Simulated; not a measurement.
# Be4B2, r2SCAN: a self-consistent calculation at fixed positions

Program: an electronic-structure code (development build), plane waves with its own PAW datasets. The cell is strained, with displaced atoms. It was generated, and needn't be a real material.

## Input

Lengths are in Å, energies in eV and positions fractional. Keys for the starting density, mixing and convergence are left out.

```yaml
crystal:
  lattice:
    - [-2.373647, 0.023031, 2.341515]
    - [2.372693, -0.007321, 2.340561]
    - [-0.030352, 4.70737, 0.01571]
  atoms:
    - { symbol: Be, position: [0.997859, 0.500984, 0.252344] }
    - { symbol: Be, position: [0.518803, 0.993692, 0.750358] }
    - { symbol: Be, position: [0.001097, 0.494224, 0.750635] }
    - { symbol: Be, position: [0.501803, 0.99699, 0.245743] }
    - { symbol: B, position: [0.00292, 0.010617, 0.001696] }
    - { symbol: B, position: [0.497886, 0.503541, 0.503399] }
kpoints:
  mp_grid: { grid: [5, 5, 4], shift: [0.5, 0.0, 0.5] }
magnetization:
  spin_polarized: false
scf:
  occupations: { method: fermi_dirac }
  lower_state_search: "off"
hamiltonian:
  pseudopotentials: { kind: paw }
  xc: r2scan
basis:
  ecutwfc: 500
```

## Result

- Free energy: -685.9780 eV per cell, -114.3297 eV per atom (its zero depends on the PAW datasets)
- Energy extrapolated to zero smearing: -685.9559 eV per cell
- Valence electrons: 14
- k-points at the start of the run: 50
- Spin: not polarised

Electrons near each atom are the smooth valence density's integral over a sphere (radii in Å: Be 1.31, B 1.15). The spheres may overlap, only waves up to 11 Å⁻¹ are summed, and the values aren't ionic charges.

| Atom | Electrons |
|---|---|
| Be 1 | 2.33 |
| Be 2 | 2.34 |
| Be 3 | 2.35 |
| Be 4 | 2.33 |
| B 5 | 2.98 |
| B 6 | 2.97 |

Long-wave Fourier components of the smooth valence density, as the integral over the cell of the density times exp(-iG·r), in electrons:

| h k l | d, Å | Re | Im |
|---|---|---|---|
| 0 0 1 | 4.707 | 0.03 | 0.03 |
| 1 0 0 | 3.334 | 0.01 | 0.06 |
| 0 1 0 | 3.333 | 0.00 | -0.06 |
| 1 0 1 | 2.738 | 2.38 | -0.04 |
| 0 1 -1 | 2.725 | 2.43 | -0.08 |
| 0 1 1 | 2.714 | 2.43 | -0.17 |
| 1 0 -1 | 2.703 | 2.40 | 0.04 |
| 1 -1 0 | 2.373 | 0.80 | 0.16 |
| 0 0 2 | 2.353 | 0.80 | -0.07 |
| 1 1 0 | 2.341 | 0.81 | -0.08 |
| 1 -1 1 | 2.130 | -0.04 | 0.03 |
| 1 -1 -1 | 2.108 | 0.03 | 0.01 |
| 1 1 1 | 2.102 | -0.01 | -0.03 |
| 1 1 -1 | 2.091 | 0.01 | -0.04 |

This state isn't known to be the ground state.
